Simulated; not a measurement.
# Ce2Os4, PBE: a self-consistent calculation at fixed positions

Program: an electronic-structure code (development build), plane waves with its own PAW datasets. The cell matches entry 1524182 of the Crystallography Open Database, at 0.996 times its volume per atom.

## Input

Lengths are in Å, energies in eV and positions fractional. Keys for the starting density, mixing and convergence are left out.

```yaml
crystal:
  lattice:
    - [0.0, 3.782521, 3.782521]
    - [3.782521, 0.0, 3.782521]
    - [3.782521, 3.782521, 0.0]
  atoms:
    - { symbol: Ce, position: [0.0, 0.0, 0.0] }
    - { symbol: Ce, position: [0.25, 0.25, 0.25] }
    - { symbol: Os, position: [0.625, 0.625, 0.625] }
    - { symbol: Os, position: [0.125, 0.625, 0.625] }
    - { symbol: Os, position: [0.625, 0.625, 0.125] }
    - { symbol: Os, position: [0.625, 0.125, 0.625] }
kpoints:
  mp_grid: { grid: [4, 4, 4], shift: [0.0, 0.0, 0.0] }
magnetization:
  spin_polarized: false
scf:
  occupations: { method: fermi_dirac }
  lower_state_search: "off"
hamiltonian:
  pseudopotentials: { kind: paw }
  xc: pbe
basis:
  ecutwfc: 420
```

## Result

- Free energy: -58690.7406 eV per cell, -9781.7901 eV per atom (its zero depends on the PAW datasets)
- Energy extrapolated to zero smearing: -58690.6127 eV per cell
- Valence electrons: 88
- k-points at the start of the run: 8
- Spin: not polarised

Electrons near each atom are the smooth valence density's integral over a sphere (radii in Å: Ce 1.40, Os 1.40). The spheres may overlap, only waves up to 11 Å⁻¹ are summed, and the values aren't ionic charges.

| Atom | Electrons |
|---|---|
| Ce 1 | 9.53 |
| Ce 2 | 9.53 |
| Os 3 | 15.04 |
| Os 4 | 15.04 |
| Os 5 | 15.04 |
| Os 6 | 15.04 |

Long-wave Fourier components of the smooth valence density, as its integral over the cell times exp(-iG·r), in electrons:

| h k l | d, Å | Re | Im |
|---|---|---|---|
| 0 0 1 | 4.368 | -9.67 | 9.67 |
| 0 1 0 | 4.368 | -9.67 | 9.67 |
| 1 0 0 | 4.368 | -9.67 | 9.67 |
| 1 1 1 | 4.368 | -9.67 | -9.67 |
| 0 1 -1 | 2.675 | 7.13 | 0.00 |
| 1 0 -1 | 2.675 | 7.13 | 0.00 |
| 1 1 2 | 2.675 | 7.13 | 0.00 |
| 1 2 1 | 2.675 | 7.13 | 0.00 |
| 1 -1 0 | 2.675 | 7.13 | 0.00 |
| 2 1 1 | 2.675 | 7.13 | 0.00 |
| 0 1 2 | 2.281 | 11.4 | 11.4 |
| 0 2 1 | 2.281 | 11.4 | 11.4 |
| 1 0 2 | 2.281 | 11.4 | 11.4 |
| 1 1 -1 | 2.281 | 11.4 | -11.4 |

This state isn't known to be the ground state.
